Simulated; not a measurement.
# Ta2O7K2Sr, PBE: a self-consistent calculation at fixed positions

Program: an electronic-structure code (development build), plane waves with its own PAW datasets. The cell matches entry 7221278 of the Crystallography Open Database, at 1.032 times its volume per atom.

## Input

Lengths are in Å, energies in eV and positions fractional. Keys for the starting density, mixing and convergence are left out.

```yaml
crystal:
  lattice:
    - [0.0, 4.028092, 0.0]
    - [4.028092, 0.0, 0.0]
    - [2.014046, 2.014046, -11.008078]
  atoms:
    - { symbol: Ta, position: [0.40372, 0.40372, 0.19256] }
    - { symbol: Ta, position: [0.59628, 0.59628, 0.80744] }
    - { symbol: O, position: [0.6798, 0.6798, 0.6404] }
    - { symbol: O, position: [0.3202, 0.3202, 0.3596] }
    - { symbol: O, position: [0.5, 0.5, 0.0] }
    - { symbol: O, position: [0.0862, 0.5862, 0.8276] }
    - { symbol: O, position: [0.5862, 0.0862, 0.8276] }
    - { symbol: O, position: [0.9138, 0.4138, 0.1724] }
    - { symbol: O, position: [0.4138, 0.9138, 0.1724] }
    - { symbol: K, position: [0.1934, 0.1934, 0.6132] }
    - { symbol: K, position: [0.8066, 0.8066, 0.3868] }
    - { symbol: Sr, position: [0.0, 0.0, 0.0] }
kpoints:
  mp_grid: { grid: [5, 5, 2], shift: [0.5, 0.5, 0.5] }
magnetization:
  spin_polarized: false
scf:
  occupations: { method: fermi_dirac }
  lower_state_search: "off"
hamiltonian:
  pseudopotentials: { kind: paw }
  xc: pbe
basis:
  ecutwfc: 420
```

## Result

- Free energy: -30471.9360 eV per cell, -2539.3280 eV per atom (its zero depends on the PAW datasets)
- Energy extrapolated to zero smearing: -30471.9360 eV per cell
- Valence electrons: 96
- k-points at the start of the run: 15
- Spin: not polarised

Electrons near each atom are the smooth valence density's integral over a sphere (radii in Å: Ta 1.40, O 0.95, K 1.40, Sr 1.40). The spheres may overlap, only waves up to 11 Å⁻¹ are summed, and the values aren't ionic charges.

| Atom | Electrons |
|---|---|
| Ta 1 | 11.88 |
| Ta 2 | 11.88 |
| O 3 | 5.73 |
| O 4 | 5.73 |
| O 5 | 5.73 |
| O 6 | 5.76 |
| O 7 | 5.76 |
| O 8 | 5.76 |
| O 9 | 5.76 |
| K 10 | 7.86 |
| K 11 | 7.86 |
| Sr 12 | 8.03 |

Long-wave Fourier components of the smooth valence density, as its integral over the cell times exp(-iG·r), in electrons:

| h k l | d, Å | Re | Im |
|---|---|---|---|
| 0 0 1 | 11.008 | 14.5 | 0.00 |
| 0 0 2 | 5.504 | -14.6 | 0.00 |
| 0 1 0 | 3.962 | -12.9 | 0.00 |
| 0 1 1 | 3.962 | -12.9 | 0.00 |
| 1 0 0 | 3.962 | -12.9 | 0.00 |
| 1 0 1 | 3.962 | -12.9 | 0.00 |
| 0 0 3 | 3.669 | -7.55 | 0.00 |
| 0 1 2 | 3.531 | 3.78 | 0.00 |
| 0 1 -1 | 3.531 | 3.78 | 0.00 |
| 1 0 2 | 3.531 | 3.78 | 0.00 |
| 1 0 -1 | 3.531 | 3.78 | 0.00 |
| 0 1 3 | 2.972 | 15.1 | 0.00 |
| 0 1 -2 | 2.972 | 15.1 | 0.00 |
| 1 0 3 | 2.972 | 15.1 | 0.00 |

This state isn't known to be the ground state.
